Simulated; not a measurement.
# Cu4Zn2Si2S8, PBE: a self-consistent calculation at fixed positions

Program: an electronic-structure code (development build), plane waves with its own PAW datasets. The cell is a slab in vacuum. It was generated, and needn't be a real material.

## Input

Lengths are in Å, energies in eV and positions fractional. Keys for the starting density, mixing and convergence are left out.

```yaml
crystal:
  lattice:
    - [9.965896, 0.0, 0.0]
    - [0.216659, 6.455561, 0.0]
    - [0.0, 0.0, 20.96323695]
  atoms:
    - { symbol: Cu, position: [0.383151, 0.178746, 0.45701061] }
    - { symbol: Cu, position: [0.588538, 0.839338, 0.57225221] }
    - { symbol: Cu, position: [0.097564, 0.183224, 0.56790176] }
    - { symbol: Cu, position: [0.876504, 0.802723, 0.46363321] }
    - { symbol: Zn, position: [0.031107, 0.327742, 0.4031483] }
    - { symbol: Zn, position: [0.514034, 0.660258, 0.40886526] }
    - { symbol: Si, position: [0.251732, 0.673938, 0.51692929] }
    - { symbol: Si, position: [0.750439, 0.328561, 0.51283541] }
    - { symbol: S, position: [0.27817, 0.383913, 0.53415095] }
    - { symbol: S, position: [0.792593, 0.643894, 0.54514491] }
    - { symbol: S, position: [0.086481, 0.70399, 0.43337226] }
    - { symbol: S, position: [0.60107, 0.334752, 0.4393667] }
    - { symbol: S, position: [0.641034, 0.170008, 0.5968517] }
    - { symbol: S, position: [0.444915, 0.827055, 0.48416616] }
    - { symbol: S, position: [0.92347, 0.16554, 0.48698362] }
    - { symbol: S, position: [0.151825, 0.77387, 0.58886662] }
kpoints:
  mp_grid: { grid: [2, 3, 1], shift: [0.0, 0.0, 0.0] }
magnetization:
  spin_polarized: false
scf:
  occupations: { method: fermi_dirac }
hamiltonian:
  pseudopotentials: { kind: paw }
  xc: pbe
basis:
  ecutwfc: 420
efield:
  axis: 3
  dipole_correction: true
  amplitude: -0.125
```

## Result

- Free energy: -41625.8273 eV per cell, -2601.6142 eV per atom (its zero depends on the PAW datasets)
- Energy extrapolated to zero smearing: -41625.7408 eV per cell
- Valence electrons: 156
- k-points at the start of the run: 4
- Spin: not polarised

Electrons near each atom are the smooth valence density's integral over a sphere (radii in Å: Cu 1.40, Zn 1.40, Si 1.40, S 1.32). The spheres may overlap, only waves up to 11 Å⁻¹ are summed, and the values aren't ionic charges.

| Atom | Electrons |
|---|---|
| Cu 1 | 18.35 |
| Cu 2 | 18.39 |
| Cu 3 | 18.16 |
| Cu 4 | 18.57 |
| Zn 5 | 10.93 |
| Zn 6 | 11.39 |
| Si 7 | 4.40 |
| Si 8 | 3.88 |
| S 9 | 5.62 |
| S 10 | 5.42 |
| S 11 | 5.26 |
| S 12 | 5.43 |
| S 13 | 5.21 |
| S 14 | 5.60 |
| S 15 | 5.52 |
| S 16 | 5.47 |

Long-wave Fourier components of the smooth valence density, as its integral over the cell times exp(-iG·r), in electrons:

| h k l | d, Å | Re | Im |
|---|---|---|---|
| 0 0 1 | 20.963 | -142 | -1.77 |
| 0 0 2 | 10.482 | 105 | 3.32 |
| 1 0 0 | 9.960 | -1.06 | -0.77 |
| 1 0 1 | 8.996 | -0.37 | 0.09 |
| 1 0 -1 | 8.996 | 2.08 | 1.14 |
| 1 0 2 | 7.220 | 1.43 | 0.08 |
| 1 0 -2 | 7.220 | -1.94 | -0.36 |
| 0 0 3 | 6.988 | -56.1 | -4.63 |
| 0 1 0 | 6.456 | 13.6 | 0.99 |
| 0 1 1 | 6.170 | -14.4 | 9.52 |
| 0 1 -1 | 6.170 | -12.4 | -11.8 |
| 1 0 3 | 5.720 | -1.76 | 0.59 |
| 1 0 -3 | 5.720 | 0.32 | -1.80 |
| 1 1 0 | 5.502 | -31.3 | -11.4 |

This state isn't known to be the ground state.
